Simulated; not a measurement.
# LaMn, PBE: a self-consistent calculation at fixed positions

Program: an electronic-structure code (development build), plane waves with its own PAW datasets. The cell is a known structure type with other elements put in, then strained and with its atoms displaced. It was generated, and needn't be a real material.

## Input

Lengths are in Å, energies in eV and positions fractional. Keys for the starting density, mixing and convergence are left out.

```yaml
crystal:
  lattice:
    - [3.602253, -0.020005, 0.018213]
    - [-0.020005, 3.587461, 0.025395]
    - [0.018213, 0.025395, 3.63894]
  atoms:
    - { symbol: La, position: [0.514362, 0.501668, 0.497102] }
    - { symbol: Mn, position: [0.009821, 0.998775, 0.996259] }
kpoints:
  mp_grid: { grid: [5, 5, 5], shift: [0.5, 0.0, 0.0] }
magnetization:
  spin_polarized: false
scf:
  occupations: { method: fermi_dirac }
  lower_state_search: "off"
hamiltonian:
  pseudopotentials: { kind: paw }
  xc: pbe
basis:
  ecutwfc: 420
```

## Result

- Free energy: -10147.4280 eV per cell, -5073.7140 eV per atom (its zero depends on the PAW datasets)
- Energy extrapolated to zero smearing: -10147.3172 eV per cell
- Valence electrons: 26
- k-points at the start of the run: 63
- Spin: not polarised

Electrons near each atom are the smooth valence density's integral over a sphere (radii in Å: La 1.40, Mn 1.40). The spheres may overlap, only waves up to 11 Å⁻¹ are summed, and the values aren't ionic charges.

| Atom | Electrons |
|---|---|
| La 1 | 8.35 |
| Mn 2 | 14.23 |

Long-wave Fourier components of the smooth valence density, as its integral over the cell times exp(-iG·r), in electrons:

| h k l | d, Å | Re | Im |
|---|---|---|---|
| 0 0 1 | 3.639 | 6.23 | 0.17 |
| 1 0 0 | 3.602 | 6.24 | -0.23 |
| 0 1 0 | 3.587 | 6.25 | 0.14 |
| 1 0 1 | 2.573 | 12.3 | -0.57 |
| 0 1 1 | 2.573 | 12.3 | 0.32 |
| 1 -1 0 | 2.556 | 12.2 | -0.88 |
| 1 0 -1 | 2.547 | 12.1 | -1.10 |
| 0 1 -1 | 2.537 | 12.1 | -0.23 |
| 1 1 0 | 2.527 | 12.0 | -0.78 |
| 1 -1 -1 | 2.094 | 6.08 | -0.56 |
| 1 1 1 | 2.093 | 6.11 | -0.10 |
| 1 -1 1 | 2.089 | 6.09 | -0.25 |
| 1 1 -1 | 2.059 | 6.06 | -0.40 |
| 0 0 2 | 1.819 | 7.61 | 0.35 |

This state isn't known to be the ground state.
